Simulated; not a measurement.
# Rb4As4Si2, a composed functional: a self-consistent calculation at fixed positions

Program: an electronic-structure code (development build), plane waves with its own PAW datasets. The cell is a known structure type with other elements put in, at an estimated volume, with no exact symmetry. It was generated, and needn't be a real material.

## Input

Lengths are in Å, energies in eV and positions fractional. Keys for the starting density, mixing and convergence are left out.

```yaml
crystal:
  lattice:
    - [6.89728614, -0.01478609, -0.01958507]
    - [3.46416033, -7.2048923, -0.0643752]
    - [0.01703171, -0.04522794, -5.96185273]
  atoms:
    - { symbol: Rb, position: [0.386766, 0.188835, 0.750741] }
    - { symbol: Rb, position: [0.574085, 0.824361, 0.249773] }
    - { symbol: Rb, position: [0.792318, 0.414262, 0.749089] }
    - { symbol: Rb, position: [0.217436, 0.582288, 0.226463] }
    - { symbol: As, position: [0.281076, 0.79785, 0.752948] }
    - { symbol: As, position: [0.713693, 0.204522, 0.243863] }
    - { symbol: As, position: [0.080138, 0.211045, 0.239975] }
    - { symbol: As, position: [0.91413, 0.800785, 0.750002] }
    - { symbol: Si, position: [0.000483, 0.008425, 0.995119] }
    - { symbol: Si, position: [0.009294, 0.997774, 0.502358] }
kpoints:
  mp_grid: { grid: [3, 3, 3], shift: [0.5, 0.0, 0.5] }
magnetization:
  spin_polarized: false
scf:
  occupations: { method: fermi_dirac, width: 0.1312 }
  lower_state_search: "off"
hamiltonian:
  pseudopotentials: { kind: paw }
  xc:
    exchange: { pbe: { weight: 1.0, kappa: 0.941, mu: 0.2115 } }
    correlation: pbe
basis:
  ecutwfc: 420
```

## Result

- Free energy: -33744.0394 eV per cell, -3374.4039 eV per atom (its zero depends on the PAW datasets)
- Energy extrapolated to zero smearing: -33743.9005 eV per cell
- Valence electrons: 104
- k-points at the start of the run: 14
- Spin: not polarised

Electrons near each atom are the smooth valence density's integral over a sphere (radii in Å: Rb 1.40, As 1.40, Si 1.40). The spheres may overlap, only waves up to 11 Å⁻¹ are summed, and the values aren't ionic charges.

| Atom | Electrons |
|---|---|
| Rb 1 | 7.47 |
| Rb 2 | 7.47 |
| Rb 3 | 7.50 |
| Rb 4 | 7.50 |
| As 5 | 14.20 |
| As 6 | 14.12 |
| As 7 | 14.14 |
| As 8 | 14.13 |
| Si 9 | 3.46 |
| Si 10 | 3.44 |

Long-wave Fourier components of the smooth valence density, as its integral over the cell times exp(-iG·r), in electrons:

| h k l | d, Å | Re | Im |
|---|---|---|---|
| 0 1 0 | 7.197 | 15.4 | -0.88 |
| 1 1 0 | 6.230 | 15.4 | -1.04 |
| 1 0 0 | 6.210 | 15.4 | -1.42 |
| 0 0 1 | 5.961 | 2.67 | 0.23 |
| 0 1 1 | 4.625 | -30.7 | 0.01 |
| 0 1 -1 | 4.557 | 29.9 | -1.43 |
| 1 1 1 | 4.332 | -6.05 | 0.18 |
| 1 0 -1 | 4.303 | -5.94 | -2.39 |
| 1 0 1 | 4.297 | 7.27 | 0.56 |
| 1 1 -1 | 4.282 | 7.31 | 0.27 |
| 1 2 0 | 3.946 | -9.48 | 1.20 |
| 1 -1 0 | 3.931 | -8.60 | 0.92 |
| 0 2 0 | 3.598 | -35.9 | 2.22 |
| 2 1 0 | 3.449 | -7.73 | 0.90 |

This state isn't known to be the ground state.
